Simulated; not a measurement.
# Br5O6K, revPBE: a self-consistent calculation at fixed positions

Program: an electronic-structure code (development build), plane waves with its own PAW datasets. The cell is a known structure type with other elements put in, at an estimated volume, with no exact symmetry. It was generated, and needn't be a real material.

## Input

Lengths are in Å, energies in eV and positions fractional. Keys for the starting density, mixing and convergence are left out.

```yaml
crystal:
  lattice:
    - [2.82852838, 4.91207456, 0.00090222]
    - [-2.82297667, 4.90886882, -0.00552241]
    - [0.0109559, -0.00454846, 9.64560347]
  atoms:
    - { symbol: Br, position: [0.337162, 0.332403, 0.210897] }
    - { symbol: Br, position: [0.675615, 0.689162, 0.202473] }
    - { symbol: Br, position: [0.318756, 0.35225, 0.793757] }
    - { symbol: Br, position: [0.642976, 0.712903, 0.78919] }
    - { symbol: Br, position: [0.967389, 0.019834, 0.004507] }
    - { symbol: O, position: [0.516636, 0.495641, 0.303691] }
    - { symbol: O, position: [0.517743, 0.984759, 0.308947] }
    - { symbol: O, position: [0.99612, 0.501136, 0.315015] }
    - { symbol: O, position: [0.020228, 0.496146, 0.676509] }
    - { symbol: O, position: [0.503324, 0.959763, 0.674655] }
    - { symbol: O, position: [0.466924, 0.519632, 0.68195] }
    - { symbol: K, position: [0.988385, 0.015585, 0.504043] }
kpoints:
  mp_grid: { grid: [4, 4, 2], shift: [0.5, 0.0, 0.5] }
magnetization:
  spin_polarized: false
scf:
  occupations: { method: fermi_dirac }
  lower_state_search: "off"
hamiltonian:
  pseudopotentials: { kind: paw }
  xc: revpbe
basis:
  ecutwfc: 420
```

## Result

- Free energy: -18869.2200 eV per cell, -1572.4350 eV per atom (its zero depends on the PAW datasets)
- Energy extrapolated to zero smearing: -18869.0387 eV per cell
- Valence electrons: 80
- k-points at the start of the run: 16
- Spin: not polarised

Electrons near each atom are the smooth valence density's integral over a sphere (radii in Å: Br 1.40, O 0.95, K 1.40). The spheres may overlap, only waves up to 11 Å⁻¹ are summed, and the values aren't ionic charges.

| Atom | Electrons |
|---|---|
| Br 1 | 6.42 |
| Br 2 | 6.66 |
| Br 3 | 6.40 |
| Br 4 | 6.83 |
| Br 5 | 5.97 |
| O 6 | 5.53 |
| O 7 | 5.64 |
| O 8 | 5.54 |
| O 9 | 5.52 |
| O 10 | 5.73 |
| O 11 | 5.51 |
| K 12 | 7.77 |

Long-wave Fourier components of the smooth valence density, as its integral over the cell times exp(-iG·r), in electrons:

| h k l | d, Å | Re | Im |
|---|---|---|---|
| 0 0 1 | 9.646 | -9.25 | -0.44 |
| 1 1 0 | 4.910 | -9.17 | 0.71 |
| 1 0 0 | 4.901 | -8.24 | 0.66 |
| 0 1 0 | 4.896 | -7.03 | 2.14 |
| 0 0 2 | 4.823 | -25.8 | -2.62 |
| 1 1 -1 | 4.378 | 0.32 | 0.60 |
| 1 1 1 | 4.374 | 0.41 | 1.46 |
| 1 0 1 | 4.372 | 2.85 | 0.67 |
| 0 1 -1 | 4.370 | 2.28 | -0.64 |
| 1 0 -1 | 4.367 | -3.68 | 0.73 |
| 0 1 1 | 4.362 | -1.48 | -0.26 |
| 1 1 -2 | 3.442 | 21.2 | -0.11 |
| 1 0 2 | 3.440 | 20.5 | 1.93 |
| 0 1 -2 | 3.440 | 19.5 | -2.73 |

This state isn't known to be the ground state.
